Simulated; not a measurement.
# Zr4C4Br4, a composed functional: a self-consistent calculation at fixed positions

Program: an electronic-structure code (development build), plane waves with its own PAW datasets. The cell is a known structure type with other elements put in, at an estimated volume. It was generated, and needn't be a real material.

## Input

Lengths are in Å, energies in eV and positions fractional. Keys for the starting density, mixing and convergence are left out.

```yaml
crystal:
  lattice:
    - [6.065952, 0.0, 0.0]
    - [0.0, 6.065952, 0.0]
    - [0.0, 0.0, 6.065952]
  atoms:
    - { symbol: Zr, position: [0.307, 0.307, 0.307] }
    - { symbol: Zr, position: [0.193, 0.693, 0.807] }
    - { symbol: Zr, position: [0.807, 0.193, 0.693] }
    - { symbol: Zr, position: [0.693, 0.807, 0.193] }
    - { symbol: C, position: [0.928, 0.928, 0.928] }
    - { symbol: C, position: [0.572, 0.072, 0.428] }
    - { symbol: C, position: [0.428, 0.572, 0.072] }
    - { symbol: C, position: [0.072, 0.428, 0.572] }
    - { symbol: Br, position: [0.572, 0.572, 0.572] }
    - { symbol: Br, position: [0.928, 0.428, 0.072] }
    - { symbol: Br, position: [0.072, 0.928, 0.428] }
    - { symbol: Br, position: [0.428, 0.072, 0.928] }
kpoints:
  mp_grid: { grid: [3, 3, 3], shift: [0.0, 0.0, 0.0] }
magnetization:
  spin_polarized: false
scf:
  occupations: { method: tetrahedron }
  lower_state_search: "off"
hamiltonian:
  pseudopotentials: { kind: paw }
  xc:
    exchange: { pbe: { weight: 1.0, kappa: 0.892, mu: 0.2402 } }
    correlation: lda
basis:
  ecutwfc: 420
```

## Result

- Free energy: -29341.3832 eV per cell, -2445.1153 eV per atom (its zero depends on the PAW datasets)
- Valence electrons: 92
- k-points at the start of the run: 4
- Spin: not polarised

Electrons near each atom are the smooth valence density's integral over a sphere (radii in Å: Zr 1.40, C 1.06, Br 1.40). The spheres may overlap, only waves up to 11 Å⁻¹ are summed, and the values aren't ionic charges.

| Atom | Electrons |
|---|---|
| Zr 1 | 10.12 |
| Zr 2 | 10.12 |
| Zr 3 | 10.12 |
| Zr 4 | 10.12 |
| C 5 | 3.67 |
| C 6 | 3.67 |
| C 7 | 3.67 |
| C 8 | 3.67 |
| Br 9 | 6.28 |
| Br 10 | 6.28 |
| Br 11 | 6.28 |
| Br 12 | 6.28 |

Long-wave Fourier components of the smooth valence density, as its integral over the cell times exp(-iG·r), in electrons:

| h k l | d, Å | Re | Im |
|---|---|---|---|
| 0 1 1 | 4.289 | 0.00 | 8.74 |
| 0 1 -1 | 4.289 | 0.00 | 8.74 |
| 1 0 1 | 4.289 | 0.00 | 8.74 |
| 1 0 -1 | 4.289 | 0.00 | -8.74 |
| 1 1 0 | 4.289 | 0.00 | 8.74 |
| 1 -1 0 | 4.289 | 0.00 | 8.74 |
| 1 1 1 | 3.502 | -3.53 | 20.6 |
| 1 1 -1 | 3.502 | -3.53 | -20.6 |
| 1 -1 1 | 3.502 | -3.53 | -20.6 |
| 1 -1 -1 | 3.502 | -3.53 | 20.6 |
| 0 0 2 | 3.033 | -4.53 | 0.00 |
| 0 2 0 | 3.033 | -4.53 | 0.00 |
| 2 0 0 | 3.033 | -4.53 | 0.00 |
| 0 1 2 | 2.713 | 0.00 | 8.27 |

This state isn't known to be the ground state.
